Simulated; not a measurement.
# Sm2Se2, r2SCAN +U: a self-consistent calculation at fixed positions

Program: an electronic-structure code (development build), plane waves with its own PAW datasets. The cell is a known structure type with other elements put in, at an estimated volume. It was generated, and needn't be a real material.

## Input

Lengths are in Å, energies in eV and positions fractional. Keys for the starting density, mixing and convergence are left out.

```yaml
crystal:
  lattice:
    - [6.23346577, 3.11673288, 3.11673288]
    - [3.11673288, 6.23346577, 3.11673288]
    - [3.11673288, 3.11673288, 6.23346577]
  symmetry: { detect: false, time_reversal: true }
  atoms:
    - { symbol: Sm, position: [0.0, 0.0, 0.0], spin: 6.0 }
    - { symbol: Sm, position: [0.5, 0.5, 0.5], spin: 6.0 }
    - { symbol: Se, position: [0.25, 0.25, 0.25] }
    - { symbol: Se, position: [0.75, 0.75, 0.75] }
kpoints:
  mp_grid: { grid: [5, 5, 5], shift: [0.0, 0.0, 0.0] }
magnetization:
  spin_polarized: true
scf:
  occupations: { method: fermi_dirac }
hamiltonian:
  pseudopotentials: { kind: paw }
  xc: r2scan
  hubbard:
    projectors: all-electron-ortho-atomic
    sites: [{ species: Sm, l: f, u_eff: 4.7 }]
basis:
  ecutwfc: 500
```

## Result

- Free energy: -27481.3464 eV per cell, -6870.3366 eV per atom (its zero depends on the PAW datasets)
- Energy extrapolated to zero smearing: -27481.3427 eV per cell
- Valence electrons: 64
- k-points at the start of the run: 63
- Spin: collinear
- Total spin moment of the cell: about 12.0 μB

Electrons near each atom are the smooth valence density's integral over a sphere (radii in Å: Sm 1.40, Se 1.40). The spheres may overlap, only waves up to 11 Å⁻¹ are summed, and the values aren't ionic charges. The spin moments are the program's own, from other spheres that don't overlap.

| Atom | Electrons | Spin moment, μB |
|---|---|---|
| Sm 1 | 13.80 | 5.91 |
| Sm 2 | 13.80 | 5.91 |
| Se 3 | 15.15 | -0.06 |
| Se 4 | 15.15 | -0.06 |

Long-wave Fourier components of the smooth valence density, as its integral over the cell times exp(-iG·r), in electrons:

| h k l | d, Å | Re | Im |
|---|---|---|---|
| 0 1 1 | 3.599 | -3.88 | 0.00 |
| 1 0 1 | 3.599 | -3.88 | 0.00 |
| 1 1 0 | 3.599 | -3.88 | 0.00 |
| 2 2 2 | 3.599 | -3.87 | 0.00 |
| 1 1 2 | 3.117 | 40.9 | 0.00 |
| 1 2 1 | 3.117 | 40.9 | 0.00 |
| 2 1 1 | 3.117 | 40.9 | 0.00 |
| 0 1 -1 | 2.204 | 29.4 | 0.00 |
| 1 0 -1 | 2.204 | 29.4 | 0.00 |
| 1 -1 0 | 2.204 | 29.4 | 0.00 |
| 2 3 3 | 2.204 | 29.4 | 0.00 |
| 3 2 3 | 2.204 | 29.4 | 0.00 |
| 3 3 2 | 2.204 | 29.4 | 0.00 |
| 2 1 0 | 2.107 | 0.03 | 0.00 |

This state isn't known to be the ground state. An open f shell has many self-consistent states, and a run often ends in a higher one.
